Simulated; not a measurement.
# ReO6Y2Zn, a composed functional: a self-consistent calculation at fixed positions

Program: an electronic-structure code (development build), plane waves with its own PAW datasets. The cell is a known structure type with other elements put in, at an estimated volume. It was generated, and needn't be a real material.

## Input

Lengths are in Å, energies in eV and positions fractional. Keys for the starting density, mixing and convergence are left out.

```yaml
crystal:
  lattice:
    - [0.0, 5.41476918, 0.0]
    - [5.41476918, 0.0, 0.0]
    - [2.70738509, 2.70738509, -3.88517081]
  atoms:
    - { symbol: Re, position: [0.5, 0.5, 0.0] }
    - { symbol: O, position: [0.257, 0.257, 0.486] }
    - { symbol: O, position: [0.743, 0.743, 0.514] }
    - { symbol: O, position: [0.2238, 0.2934, 0.0] }
    - { symbol: O, position: [0.2934, 0.7762, 0.0] }
    - { symbol: O, position: [0.7762, 0.7066, 0.0] }
    - { symbol: O, position: [0.7066, 0.2238, 0.0] }
    - { symbol: "Y", position: [0.75, 0.25, 0.5] }
    - { symbol: "Y", position: [0.25, 0.75, 0.5] }
    - { symbol: Zn, position: [0.0, 0.0, 0.0] }
kpoints:
  mp_grid: { grid: [4, 4, 5], shift: [0.0, 0.0, 0.5] }
magnetization:
  spin_polarized: false
scf:
  occupations: { method: fermi_dirac }
  lower_state_search: "off"
hamiltonian:
  pseudopotentials: { kind: paw }
  xc: { exchange: { rpbe: 0.4, b88: 0.6 }, correlation: lyp }
basis:
  ecutwfc: 420
```

## Result

- Free energy: -25349.1829 eV per cell, -2534.9183 eV per atom (its zero depends on the PAW datasets)
- Energy extrapolated to zero smearing: -25349.0801 eV per cell
- Valence electrons: 85
- k-points at the start of the run: 42
- Spin: not polarised

Electrons near each atom are the smooth valence density's integral over a sphere (radii in Å: Re 1.40, O 0.95, Y 1.40, Zn 1.40). The spheres may overlap, only waves up to 11 Å⁻¹ are summed, and the values aren't ionic charges.

| Atom | Electrons |
|---|---|
| Re 1 | 15.44 |
| O 2 | 5.82 |
| O 3 | 5.82 |
| O 4 | 5.84 |
| O 5 | 5.84 |
| O 6 | 5.84 |
| O 7 | 5.84 |
| Y 8 | 8.69 |
| Y 9 | 8.69 |
| Zn 10 | 12.25 |

Long-wave Fourier components of the smooth valence density, as its integral over the cell times exp(-iG·r), in electrons:

| h k l | d, Å | Re | Im |
|---|---|---|---|
| 0 1 0 | 4.442 | -2.64 | 0.00 |
| 0 1 1 | 4.442 | -2.64 | 0.00 |
| 1 0 0 | 4.442 | -2.64 | 0.00 |
| 1 0 1 | 4.442 | -2.64 | 0.00 |
| 0 0 1 | 3.885 | 16.6 | 0.00 |
| 1 1 1 | 3.829 | 15.6 | 0.00 |
| 1 -1 0 | 3.829 | 15.6 | 0.00 |
| 1 1 0 | 2.727 | 15.4 | 0.00 |
| 1 1 2 | 2.727 | 15.4 | 0.00 |
| 1 -1 1 | 2.727 | 15.4 | 0.00 |
| 1 -1 -1 | 2.727 | 15.4 | 0.00 |
| 0 2 1 | 2.707 | 17.7 | 0.00 |
| 2 0 1 | 2.707 | 17.8 | 0.00 |
| 0 1 2 | 2.337 | 1.47 | 0.00 |

This state isn't known to be the ground state.
